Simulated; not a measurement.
# AuGd2Sb4As6, PBEsol: a self-consistent calculation at fixed positions

Program: an electronic-structure code (development build), plane waves with its own PAW datasets. The cell is a known structure type with other elements put in, at an estimated volume. It was generated, and needn't be a real material.

## Input

Lengths are in Å, energies in eV and positions fractional. Keys for the starting density, mixing and convergence are left out.

```yaml
crystal:
  lattice:
    - [4.661128, 0.0, 0.0]
    - [-2.330564, 4.036655, 0.0]
    - [-2.330564, 1.345552, 18.828425]
  atoms:
    - { symbol: Au, position: [0.0, 0.0, 0.0] }
    - { symbol: Gd, position: [0.43407, 0.56593, 0.30231] }
    - { symbol: Gd, position: [0.56593, 0.43407, 0.69769] }
    - { symbol: Sb, position: [0.13538, 0.86462, 0.40614] }
    - { symbol: Sb, position: [0.86462, 0.13538, 0.59386] }
    - { symbol: Sb, position: [0.73343, 0.26657, 0.20019] }
    - { symbol: Sb, position: [0.26657, 0.73343, 0.79981] }
    - { symbol: As, position: [0.81469, 0.18531, 0.44397] }
    - { symbol: As, position: [0.18531, 0.81469, 0.55603] }
    - { symbol: As, position: [0.68268, 0.31732, 0.04794] }
    - { symbol: As, position: [0.31732, 0.68268, 0.95206] }
    - { symbol: As, position: [0.05126, 0.94874, 0.15378] }
    - { symbol: As, position: [0.94874, 0.05126, 0.84622] }
kpoints:
  mp_grid: { grid: [5, 5, 1], shift: [0.0, 0.0, 0.5] }
magnetization:
  spin_polarized: false
scf:
  occupations: { method: methfessel_paxton, width: 0.2054 }
  lower_state_search: "off"
hamiltonian:
  pseudopotentials: { kind: paw }
  xc: pbesol
basis:
  ecutwfc: 420
```

## Result

- Free energy: -85957.9114 eV per cell, -6612.1470 eV per atom (its zero depends on the PAW datasets)
- Energy extrapolated to zero smearing: -85957.7773 eV per cell
- Valence electrons: 205
- k-points at the start of the run: 9
- Spin: not polarised

Electrons near each atom are the smooth valence density's integral over a sphere (radii in Å: Au 1.40, Gd 1.40, Sb 1.40, As 1.40). The spheres may overlap, only waves up to 11 Å⁻¹ are summed, and the values aren't ionic charges.

| Atom | Electrons |
|---|---|
| Au 1 | 17.74 |
| Gd 2 | 15.80 |
| Gd 3 | 15.80 |
| Sb 4 | 13.13 |
| Sb 5 | 13.13 |
| Sb 6 | 13.11 |
| Sb 7 | 13.11 |
| As 8 | 13.91 |
| As 9 | 13.91 |
| As 10 | 13.70 |
| As 11 | 13.70 |
| As 12 | 13.79 |
| As 13 | 13.79 |

Long-wave Fourier components of the smooth valence density, as its integral over the cell times exp(-iG·r), in electrons:

| h k l | d, Å | Re | Im |
|---|---|---|---|
| 0 0 1 | 18.828 | 9.22 | 0.00 |
| 0 0 2 | 9.414 | 14.6 | 0.00 |
| 0 0 3 | 6.276 | 4.08 | 0.00 |
| 0 0 4 | 4.707 | 7.44 | 0.00 |
| 1 -1 -1 | 4.026 | 24.7 | 0.00 |
| 0 1 0 | 4.026 | 24.7 | 0.00 |
| 1 0 0 | 4.026 | 24.7 | 0.00 |
| 1 -1 0 | 3.996 | -5.21 | 0.00 |
| 0 1 1 | 3.996 | -5.19 | 0.00 |
| 1 0 -1 | 3.996 | -5.19 | 0.00 |
| 1 -1 -2 | 3.881 | 13.2 | 0.00 |
| 0 1 -1 | 3.881 | 13.2 | 0.00 |
| 1 0 1 | 3.881 | 13.2 | 0.00 |
| 1 -1 1 | 3.801 | 6.14 | 0.00 |

This state isn't known to be the ground state.
